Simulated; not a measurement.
# Mn4V2Ga2, PBE: a self-consistent calculation at fixed positions

Program: an electronic-structure code (development build), plane waves with its own PAW datasets. The cell is strained, with displaced atoms. It was generated, and needn't be a real material.

## Input

Lengths are in Å, energies in eV and positions fractional. Keys for the starting density, mixing and convergence are left out.

```yaml
crystal:
  lattice:
    - [-6.072078, 3.033871, 3.025446]
    - [3.03552, -0.003856, 3.028264]
    - [3.032704, 3.028241, -0.001039]
  atoms:
    - { symbol: Mn, position: [0.124627, 0.415945, 0.347966] }
    - { symbol: Mn, position: [0.620629, 0.866712, 0.87013] }
    - { symbol: Mn, position: [0.381119, 0.129804, 0.11276] }
    - { symbol: Mn, position: [0.87028, 0.624522, 0.634672] }
    - { symbol: V, position: [0.248463, 0.738126, 0.764636] }
    - { symbol: V, position: [0.750899, 0.242786, 0.258008] }
    - { symbol: Ga, position: [0.998439, 0.995178, 0.021709] }
    - { symbol: Ga, position: [0.502328, 0.510545, 0.497124] }
kpoints:
  mp_grid: { grid: [3, 5, 5], shift: [0.5, 0.0, 0.0] }
magnetization:
  spin_polarized: false
scf:
  occupations: { method: fermi_dirac }
  lower_state_search: "off"
hamiltonian:
  pseudopotentials: { kind: paw }
  xc: pbe
basis:
  ecutwfc: 420
```

## Result

- Free energy: -28986.3428 eV per cell, -3623.2929 eV per atom (its zero depends on the PAW datasets)
- Energy extrapolated to zero smearing: -28986.1573 eV per cell
- Valence electrons: 112
- k-points at the start of the run: 38
- Spin: not polarised

Electrons near each atom are the smooth valence density's integral over a sphere (radii in Å: Mn 1.40, V 1.40, Ga 1.40). The spheres may overlap, only waves up to 11 Å⁻¹ are summed, and the values aren't ionic charges.

| Atom | Electrons |
|---|---|
| Mn 1 | 14.63 |
| Mn 2 | 14.64 |
| Mn 3 | 14.62 |
| Mn 4 | 14.64 |
| V 5 | 12.22 |
| V 6 | 12.23 |
| Ga 7 | 12.29 |
| Ga 8 | 12.33 |

Long-wave Fourier components of the smooth valence density, as the integral over the cell of the density times exp(-iG·r), in electrons:

| h k l | d, Å | Re | Im |
|---|---|---|---|
| 1 0 0 | 7.001 | -0.73 | 0.72 |
| 1 -1 -1 | 3.658 | -0.53 | -1.78 |
| 0 1 0 | 3.655 | -2.82 | 3.48 |
| 0 0 1 | 3.655 | 2.70 | -1.46 |
| 1 -1 0 | 3.503 | -1.22 | 1.01 |
| 2 0 0 | 3.500 | 2.11 | -0.21 |
| 1 0 -1 | 3.499 | 2.84 | -0.29 |
| 0 1 1 | 3.498 | 1.09 | -1.36 |
| 2 -1 -1 | 3.035 | -6.78 | 0.98 |
| 1 0 1 | 3.031 | -6.83 | -4.81 |
| 1 1 0 | 3.028 | -6.56 | 2.89 |
| 2 -1 0 | 2.785 | -1.32 | 1.90 |
| 2 0 -1 | 2.781 | 2.53 | 2.19 |
| 1 1 1 | 2.778 | 1.10 | -1.91 |

This state isn't known to be the ground state. Spin polarisation was switched off, and a magnetic state may lie much lower.
